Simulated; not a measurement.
# Ti4O6, LDA +U: a self-consistent calculation at fixed positions

Program: an electronic-structure code (development build), plane waves with its own PAW datasets. The cell matches entry 1010582 of the Crystallography Open Database, at 1.000 times its volume per atom.

## Input

Lengths are in Å, energies in eV and positions fractional. Keys for the starting density, mixing and convergence are left out.

```yaml
crystal:
  lattice:
    - [5.42, 0.0, 0.0]
    - [2.96542, 4.53682, 0.0]
    - [2.96542, 1.6044, 4.24365]
  atoms:
    - { symbol: Ti, position: [0.1, 0.1, 0.1], spin: 1.0 }
    - { symbol: Ti, position: [0.4, 0.4, 0.4], spin: 1.0 }
    - { symbol: Ti, position: [0.9, 0.9, 0.9], spin: 1.0 }
    - { symbol: Ti, position: [0.6, 0.6, 0.6], spin: 1.0 }
    - { symbol: O, position: [0.7, 0.8, 0.25] }
    - { symbol: O, position: [0.25, 0.7, 0.8] }
    - { symbol: O, position: [0.8, 0.25, 0.7] }
    - { symbol: O, position: [0.3, 0.2, 0.75] }
    - { symbol: O, position: [0.75, 0.3, 0.2] }
    - { symbol: O, position: [0.2, 0.75, 0.3] }
kpoints:
  mp_grid: { grid: [4, 4, 4], shift: [0.0, 0.0, 0.0] }
magnetization:
  spin_polarized: true
scf:
  occupations: { method: fermi_dirac }
  lower_state_search: "off"
hamiltonian:
  pseudopotentials: { kind: paw }
  xc: lda
  hubbard:
    projectors: atomic
    sites:
      - { l: d, u_eff: 6.55, site: 0 }
      - { l: d, u_eff: 6.55, site: 1 }
      - { l: d, u_eff: 6.55, site: 2 }
      - { l: d, u_eff: 6.55, site: 3 }
    double_counting: amf
basis:
  ecutwfc: 420
```

## Result

- Free energy: -13122.0303 eV per cell, -1312.2030 eV per atom (its zero depends on the PAW datasets)
- Energy extrapolated to zero smearing: -13122.0286 eV per cell
- Valence electrons: 84
- k-points at the start of the run: 36 (the crystal's symmetry wasn't imposed)
- Spin: collinear
- Total spin moment of the cell: about 0.0 μB

Electrons near each atom are the smooth valence density's integral over a sphere (radii in Å: Ti 1.40, O 0.95). The spheres may overlap, only waves up to 11 Å⁻¹ are summed, and the values aren't ionic charges. The spin moments are the program's own, from other spheres that don't overlap.

| Atom | Electrons | Spin moment, μB |
|---|---|---|
| Ti 1 | 15.63 | -0.12 |
| Ti 2 | 15.63 | 0.12 |
| Ti 3 | 15.63 | 0.12 |
| Ti 4 | 15.63 | -0.12 |
| O 5 | 6.37 | 0.00 |
| O 6 | 6.37 | 0.00 |
| O 7 | 6.37 | 0.00 |
| O 8 | 6.37 | 0.00 |
| O 9 | 6.37 | 0.00 |
| O 10 | 6.37 | 0.00 |

Long-wave Fourier components of the smooth valence density, as its integral over the cell times exp(-iG·r), in electrons:

| h k l | d, Å | Re | Im |
|---|---|---|---|
| 0 1 1 | 3.732 | 19.7 | 0.00 |
| 1 0 1 | 3.732 | 19.7 | 0.00 |
| 1 1 0 | 3.732 | 19.7 | 0.00 |
| 1 2 1 | 2.704 | -29.3 | 0.00 |
| 2 1 1 | 2.704 | -29.3 | 0.00 |
| 1 1 2 | 2.704 | -29.3 | 0.00 |
| 1 -1 0 | 2.579 | 17.4 | 0.00 |
| 0 1 -1 | 2.579 | 17.4 | 0.00 |
| 1 0 -1 | 2.579 | 17.4 | 0.00 |
| 2 2 2 | 2.264 | -40.2 | 0.00 |
| 0 2 1 | 2.241 | 8.60 | 0.00 |
| 1 2 0 | 2.241 | -8.60 | 0.00 |
| 2 0 1 | 2.241 | -8.60 | 0.00 |
| 2 1 0 | 2.241 | 8.60 | 0.00 |

This state isn't known to be the ground state.
